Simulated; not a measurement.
# V2Cl6, PBEsol: a self-consistent calculation at fixed positions

Program: an electronic-structure code (development build), plane waves with its own PAW datasets. The cell is a known structure type with other elements put in, at an estimated volume. It was generated, and needn't be a real material.

## Input

Lengths are in Å, energies in eV and positions fractional. Keys for the starting density, mixing and convergence are left out.

```yaml
crystal:
  lattice:
    - [0.0, -3.47817, 5.10777]
    - [2.83761, -2.011363, -5.10777]
    - [3.891113, 2.011363, 5.10777]
  atoms:
    - { symbol: V, position: [0.0, 0.0, 0.0] }
    - { symbol: V, position: [0.5, 0.5, 0.5] }
    - { symbol: Cl, position: [0.4, 0.9, 0.75] }
    - { symbol: Cl, position: [0.1, 0.25, 0.75] }
    - { symbol: Cl, position: [0.75, 0.6, 0.75] }
    - { symbol: Cl, position: [0.6, 0.1, 0.25] }
    - { symbol: Cl, position: [0.9, 0.75, 0.25] }
    - { symbol: Cl, position: [0.25, 0.4, 0.25] }
kpoints:
  mp_grid: { grid: [4, 4, 3], shift: [0.0, 0.0, 0.5] }
magnetization:
  spin_polarized: true
  magnetic_field: -10.05
scf:
  occupations: { method: fermi_dirac }
hamiltonian:
  pseudopotentials: { kind: paw }
  xc: pbesol
basis:
  ecutwfc: 420
```

## Result

- Free energy: -12144.2171 eV per cell, -1518.0271 eV per atom (its zero depends on the PAW datasets)
- Energy extrapolated to zero smearing: -12144.1127 eV per cell
- Valence electrons: 68
- k-points at the start of the run: 17
- Spin: collinear
- Total spin moment of the cell: about -4.0 μB

Electrons near each atom are the smooth valence density's integral over a sphere (radii in Å: V 1.40, Cl 1.28). The spheres may overlap, only waves up to 11 Å⁻¹ are summed, and the values aren't ionic charges. The spin moments are the program's own, from other spheres that don't overlap.

| Atom | Electrons | Spin moment, μB |
|---|---|---|
| V 1 | 11.86 | -1.83 |
| V 2 | 11.86 | -1.83 |
| Cl 3 | 6.17 | 0.05 |
| Cl 4 | 6.17 | 0.05 |
| Cl 5 | 6.17 | 0.05 |
| Cl 6 | 6.17 | 0.05 |
| Cl 7 | 6.17 | 0.05 |
| Cl 8 | 6.17 | 0.05 |

Long-wave Fourier components of the smooth valence density, as the integral over the cell of the density times exp(-iG·r), in electrons:

| h k l | d, Å | Re | Im |
|---|---|---|---|
| 1 -1 0 | 4.537 | 22.1 | 0.00 |
| 0 1 -1 | 4.537 | 22.1 | 0.00 |
| 1 0 1 | 4.537 | 22.1 | 0.00 |
| 0 1 1 | 3.342 | 16.1 | 0.00 |
| 1 0 -1 | 3.342 | 16.1 | 0.00 |
| 1 -1 2 | 3.342 | 16.1 | 0.00 |
| 1 -2 1 | 3.090 | 6.07 | 0.00 |
| 1 1 0 | 3.090 | 6.07 | 0.00 |
| 2 -1 1 | 3.090 | 6.07 | 0.00 |
| 0 0 2 | 2.853 | -3.39 | 0.00 |
| 1 -2 0 | 2.717 | -15.2 | 0.00 |
| 1 -2 2 | 2.717 | 15.2 | 0.00 |
| 2 -1 0 | 2.717 | 15.2 | 0.00 |
| 1 1 1 | 2.717 | 15.2 | 0.00 |

This state isn't known to be the ground state.
